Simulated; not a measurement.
# Sr2O6NH3, r2SCAN: a self-consistent calculation at fixed positions

Program: an electronic-structure code (development build), plane waves with its own PAW datasets. The cell is a slab in vacuum. It was generated, and needn't be a real material.

## Input

Lengths are in Å, energies in eV and positions fractional. Keys for the starting density, mixing and convergence are left out.

```yaml
crystal:
  lattice:
    - [6.592678, 0.0, 0.0]
    - [-0.05412, 3.494223, 0.0]
    - [0.0, 0.0, 12.948486]
  atoms:
    - { symbol: Sr, position: [0.698844, 0.997631, 0.026976] }
    - { symbol: Sr, position: [0.734174, 0.981266, 0.327056] }
    - { symbol: O, position: [0.409221, 0.991048, 0.17466] }
    - { symbol: O, position: [0.128504, 0.999208, 0.260565] }
    - { symbol: O, position: [0.103881, 0.993407, 0.094252] }
    - { symbol: "N", position: [0.211276, 0.988613, 0.178244] }
    - { symbol: O, position: [0.460673, 0.491385, 0.379052] }
    - { symbol: O, position: [0.770866, 0.499186, 0.175125] }
    - { symbol: O, position: [0.971238, 0.485902, 0.416198] }
    - { symbol: H, position: [0.392365, 0.485148, 0.313264] }
    - { symbol: H, position: [0.906307, 0.49459, 0.178574] }
    - { symbol: H, position: [0.35041, 0.510318, 0.034941] }
kpoints:
  mp_grid: { grid: [3, 5, 1], shift: [0.0, 0.5, 0.0] }
magnetization:
  spin_polarized: false
scf:
  occupations: { method: fermi_dirac }
  lower_state_search: "off"
hamiltonian:
  pseudopotentials: { kind: paw }
  xc: r2scan
basis:
  ecutwfc: 500
```

## Result

- Free energy: -10947.0240 eV per cell, -912.2520 eV per atom (its zero depends on the PAW datasets)
- Energy extrapolated to zero smearing: -10946.8485 eV per cell
- Valence electrons: 64
- k-points at the start of the run: 8
- Spin: not polarised

Electrons near each atom are the smooth valence density's integral over a sphere (radii in Å: Sr 1.40, O 0.95, N 1.02, H 0.66). The spheres may overlap, only waves up to 11 Å⁻¹ are summed, and the values aren't ionic charges.

| Atom | Electrons |
|---|---|
| Sr 1 | 7.95 |
| Sr 2 | 8.03 |
| O 3 | 5.88 |
| O 4 | 6.08 |
| O 5 | 5.90 |
| N 6 | 6.62 |
| O 7 | 5.71 |
| O 8 | 5.92 |
| O 9 | 5.28 |
| H 10 | 1.07 |
| H 11 | 1.28 |
| H 12 | 0.51 |

Long-wave Fourier components of the smooth valence density, as its integral over the cell times exp(-iG·r), in electrons:

| h k l | d, Å | Re | Im |
|---|---|---|---|
| 0 0 1 | 12.948 | 8.20 | -43.3 |
| 1 0 0 | 6.592 | 1.52 | 4.94 |
| 0 0 2 | 6.474 | -6.78 | -3.17 |
| 1 0 1 | 5.875 | -0.59 | -1.37 |
| 1 0 -1 | 5.875 | -1.20 | 1.59 |
| 1 0 2 | 4.619 | -5.85 | 2.68 |
| 1 0 -2 | 4.619 | 5.47 | 7.34 |
| 0 0 3 | 4.316 | 2.25 | -9.66 |
| 1 0 3 | 3.611 | -1.69 | 7.84 |
| 1 0 -3 | 3.611 | -6.54 | 9.90 |
| 0 1 0 | 3.494 | 11.9 | 0.71 |
| 0 1 1 | 3.373 | 15.1 | -7.98 |
| 0 1 -1 | 3.373 | 13.8 | 9.54 |
| 2 0 0 | 3.296 | -4.80 | -3.44 |

This state isn't known to be the ground state.
